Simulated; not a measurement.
# Bi2N6K2, a composed functional: a self-consistent calculation at fixed positions

Program: an electronic-structure code (development build), plane waves with its own PAW datasets. The cell is a known structure type with other elements put in, then strained and with its atoms displaced. It was generated, and needn't be a real material.

## Input

Lengths are in Å, energies in eV and positions fractional. Keys for the starting density, mixing and convergence are left out.

```yaml
crystal:
  lattice:
    - [3.09854, 5.168521, 0.0878]
    - [-2.914424, 5.062221, 0.033476]
    - [-0.009366, -3.343216, 5.92726]
  atoms:
    - { symbol: Bi, position: [0.355059, 0.363635, 0.057394] }
    - { symbol: Bi, position: [0.676188, 0.633592, 0.959474] }
    - { symbol: "N", position: [0.511921, 0.960198, 0.771872] }
    - { symbol: "N", position: [0.32673, 0.523544, 0.789476] }
    - { symbol: "N", position: [0.929017, 0.295602, 0.783743] }
    - { symbol: "N", position: [0.454913, 0.068372, 0.222617] }
    - { symbol: "N", position: [0.718846, 0.466399, 0.229536] }
    - { symbol: "N", position: [0.064078, 0.701517, 0.212071] }
    - { symbol: K, position: [0.156594, 0.149072, 0.425196] }
    - { symbol: K, position: [0.85139, 0.854185, 0.547434] }
kpoints:
  mp_grid: { grid: [2, 2, 2], shift: [0, 0, 0] }
magnetization:
  spin_polarized: false
scf:
  occupations: { method: fermi_dirac }
hamiltonian:
  pseudopotentials: { kind: paw }
  xc:
    exchange: pbe
    correlation: pbe
    exx: { coeff: 0.251, omega: 0.217 }
basis:
  ecutwfc: 420
```

## Result

The hybrid ran on the mesh above. Its free energy and density were then corrected to a 4×4×3 mesh, by adding the change that a PBE run showed between the two meshes.

- Free energy: -30159.0940 eV per cell, -3015.9094 eV per atom (its zero depends on the PAW datasets)
- Valence electrons: 78
- k-points at the start of the run: 8
- Spin: not polarised

Electrons near each atom are the smooth valence density's integral over a sphere (radii in Å: Bi 1.40, N 1.02, K 1.40). The spheres may overlap, only waves up to 11 Å⁻¹ are summed, and the values aren't ionic charges.

| Atom | Electrons |
|---|---|
| Bi 1 | 12.92 |
| Bi 2 | 12.94 |
| N 3 | 4.42 |
| N 4 | 4.52 |
| N 5 | 4.54 |
| N 6 | 4.51 |
| N 7 | 4.54 |
| N 8 | 4.58 |
| K 9 | 7.96 |
| K 10 | 7.93 |

Long-wave Fourier components of the smooth valence density, as its integral over the cell times exp(-iG·r), in electrons:

| h k l | d, Å | Re | Im |
|---|---|---|---|
| 0 0 1 | 5.966 | 14.6 | -2.53 |
| 1 0 0 | 5.086 | -7.37 | 0.68 |
| 0 1 0 | 4.903 | -9.41 | -1.25 |
| 1 1 -1 | 4.886 | -6.26 | -1.19 |
| 1 0 -1 | 4.484 | -11.4 | 1.34 |
| 1 1 0 | 4.483 | -13.2 | 0.09 |
| 0 1 -1 | 4.439 | -16.4 | -0.60 |
| 1 0 1 | 3.455 | -20.5 | -0.16 |
| 0 1 1 | 3.359 | -21.8 | 0.24 |
| 1 1 -2 | 3.330 | -21.5 | 1.59 |
| 2 1 -1 | 3.010 | 17.5 | -2.89 |
| 1 -1 0 | 3.005 | 16.4 | -3.26 |
| 0 0 2 | 2.983 | 1.42 | 0.18 |
| 1 1 1 | 2.964 | 1.44 | 1.15 |

This state isn't known to be the ground state.
